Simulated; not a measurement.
# Ag2La2Sb4, a composed functional: a self-consistent calculation at fixed positions

Program: an electronic-structure code (development build), plane waves with its own PAW datasets. The cell is strained, with displaced atoms. It was generated, and needn't be a real material.

## Input

Lengths are in Å, energies in eV and positions fractional. Keys for the starting density, mixing and convergence are left out.

```yaml
crystal:
  lattice:
    - [4.276991, 0.000161, -0.001282]
    - [0.000161, 4.275898, -0.000961]
    - [-0.003172, -0.002379, 10.581476]
  atoms:
    - { symbol: Ag, position: [0.810737, 0.254431, 0.994735] }
    - { symbol: Ag, position: [0.245775, 0.719455, 0.997289] }
    - { symbol: La, position: [0.220539, 0.169499, 0.796238] }
    - { symbol: La, position: [0.762877, 0.760708, 0.218149] }
    - { symbol: Sb, position: [0.314458, 0.305128, 0.338212] }
    - { symbol: Sb, position: [0.685783, 0.72799, 0.697962] }
    - { symbol: Sb, position: [0.714543, 0.263245, 0.533192] }
    - { symbol: Sb, position: [0.281216, 0.658562, 0.491149] }
kpoints:
  mp_grid: { grid: [3, 3, 1], shift: [0, 0, 0] }
magnetization:
  spin_polarized: false
scf:
  occupations: { method: fermi_dirac, width: 0.012 }
hamiltonian:
  pseudopotentials: { kind: paw }
  xc:
    exchange: hjs_pbesol
    correlation: pbesol
    exx: { coeff: 0.195, omega: 0.258 }
basis:
  ecutwfc: 420
```

## Result

The hybrid ran on the mesh above. Its free energy and density were then corrected to a 4×4×2 mesh, by adding the change that a PBEsol run showed between the two meshes.

- Free energy: -53150.2438 eV per cell, -6643.7805 eV per atom (its zero depends on the PAW datasets)
- Valence electrons: 120
- k-points at the start of the run: 5
- Spin: not polarised

Electrons near each atom are the smooth valence density's integral over a sphere (radii in Å: Ag 1.40, La 1.40, Sb 1.40). The spheres may overlap, only waves up to 11 Å⁻¹ are summed, and the values aren't ionic charges.

| Atom | Electrons |
|---|---|
| Ag 1 | 18.16 |
| Ag 2 | 18.15 |
| La 3 | 8.32 |
| La 4 | 8.20 |
| Sb 5 | 13.74 |
| Sb 6 | 13.43 |
| Sb 7 | 13.45 |
| Sb 8 | 13.71 |

Long-wave Fourier components of the smooth valence density, as its integral over the cell times exp(-iG·r), in electrons:

| h k l | d, Å | Re | Im |
|---|---|---|---|
| 0 0 1 | 10.582 | 1.33 | 4.25 |
| 0 0 2 | 5.291 | 27.7 | 2.82 |
| 1 0 0 | 4.277 | -5.75 | -1.14 |
| 0 1 0 | 4.276 | -12.3 | -0.75 |
| 1 0 -1 | 3.966 | 24.0 | 0.77 |
| 0 1 -1 | 3.965 | 12.1 | -1.38 |
| 1 0 1 | 3.965 | 4.73 | 0.78 |
| 0 1 1 | 3.964 | 1.43 | 6.98 |
| 0 0 3 | 3.527 | 21.7 | 0.67 |
| 1 0 -2 | 3.327 | -16.7 | -5.51 |
| 0 1 -2 | 3.326 | -22.1 | -3.95 |
| 1 0 2 | 3.325 | 27.4 | -5.13 |
| 0 1 2 | 3.325 | 5.14 | -6.72 |
| 1 1 0 | 3.024 | 20.0 | 1.83 |

This state isn't known to be the ground state.
